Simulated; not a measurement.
# C5H10, a composed functional: a self-consistent calculation at fixed positions

Program: an electronic-structure code (development build), plane waves with its own PAW datasets. The system is an isolated atom, molecule or cluster in a periodic box.

## Input

Lengths are in Å, energies in eV and positions fractional. Keys for the starting density, mixing and convergence are left out.

```yaml
crystal:
  lattice:
    - [13.808598, 0.0, 0.0]
    - [0.0, 13.412574, 0.0]
    - [0.0, 0.0, 14.999389]
  atoms:
    - { symbol: C, position: [0.405628248, 0.417113555, 0.528340236] }
    - { symbol: C, position: [0.489488256, 0.464705186, 0.519969804] }
    - { symbol: C, position: [0.541603474, 0.466157284, 0.430711858] }
    - { symbol: C, position: [0.56978189, 0.57197182, 0.407872173] }
    - { symbol: C, position: [0.532499362, 0.517108034, 0.600155819] }
    - { symbol: H, position: [0.368683322, 0.416818473, 0.590539134] }
    - { symbol: H, position: [0.374893556, 0.379569188, 0.470507293] }
    - { symbol: H, position: [0.495398855, 0.437294663, 0.379334532] }
    - { symbol: H, position: [0.605331094, 0.420309299, 0.436248468] }
    - { symbol: H, position: [0.510583425, 0.620430812, 0.421363239] }
    - { symbol: H, position: [0.589675891, 0.576169785, 0.33941381] }
    - { symbol: H, position: [0.631316678, 0.59595895, 0.447141471] }
    - { symbol: H, position: [0.501865699, 0.487200735, 0.66058619] }
    - { symbol: H, position: [0.517204741, 0.594559127, 0.596760195] }
    - { symbol: H, position: [0.610576327, 0.507098839, 0.599970904] }
kpoints:
  mp_grid: { grid: [1, 1, 1], shift: [0.0, 0.0, 0.0] }
magnetization:
  spin_polarized: false
scf:
  occupations: { method: fermi_dirac, width: 0.0703 }
  lower_state_search: "off"
hamiltonian:
  pseudopotentials: { kind: paw }
  xc: { exchange: r2scan, correlation: pbe }
basis:
  ecutwfc: 500
```

## Result

- Free energy: -1420.9092 eV per cell, -94.7273 eV per atom (its zero depends on the PAW datasets)
- Energy extrapolated to zero smearing: -1420.9092 eV per cell
- Valence electrons: 30
- k-points at the start of the run: 1
- Spin: not polarised

Electrons near each atom are the smooth valence density's integral over a sphere (radii in Å: C 1.06, H 0.66). The spheres may overlap, only waves up to 11 Å⁻¹ are summed, and the values aren't ionic charges.

| Atom | Electrons |
|---|---|
| C 1 | 4.66 |
| C 2 | 4.67 |
| C 3 | 4.75 |
| C 4 | 4.75 |
| C 5 | 4.72 |
| H 6 | 0.91 |
| H 7 | 0.88 |
| H 8 | 0.92 |
| H 9 | 0.91 |
| H 10 | 0.92 |
| H 11 | 0.92 |
| H 12 | 0.90 |
| H 13 | 0.90 |
| H 14 | 0.92 |
| H 15 | 0.89 |

Long-wave Fourier components of the smooth valence density, as its integral over the cell times exp(-iG·r), in electrons:

| h k l | d, Å | Re | Im |
|---|---|---|---|
| 0 0 1 | 14.999 | -25.6 | -0.66 |
| 1 0 0 | 13.809 | -26.5 | 2.19 |
| 0 1 0 | 13.413 | -26.8 | -1.33 |
| 1 0 1 | 10.159 | 24.6 | -0.83 |
| 1 0 -1 | 10.159 | 20.6 | -1.82 |
| 0 1 1 | 9.998 | 23.9 | 1.98 |
| 0 1 -1 | 9.998 | 21.7 | 1.44 |
| 1 1 0 | 9.621 | 20.8 | -1.29 |
| 1 -1 0 | 9.621 | 26.8 | -3.16 |
| 1 1 1 | 8.098 | -20.1 | 0.15 |
| 1 1 -1 | 8.098 | -15.1 | 0.15 |
| 1 -1 1 | 8.098 | -23.7 | 2.42 |
| 1 -1 -1 | 8.098 | -22.1 | 3.01 |
| 0 0 2 | 7.500 | 15.1 | 1.16 |

This state isn't known to be the ground state.
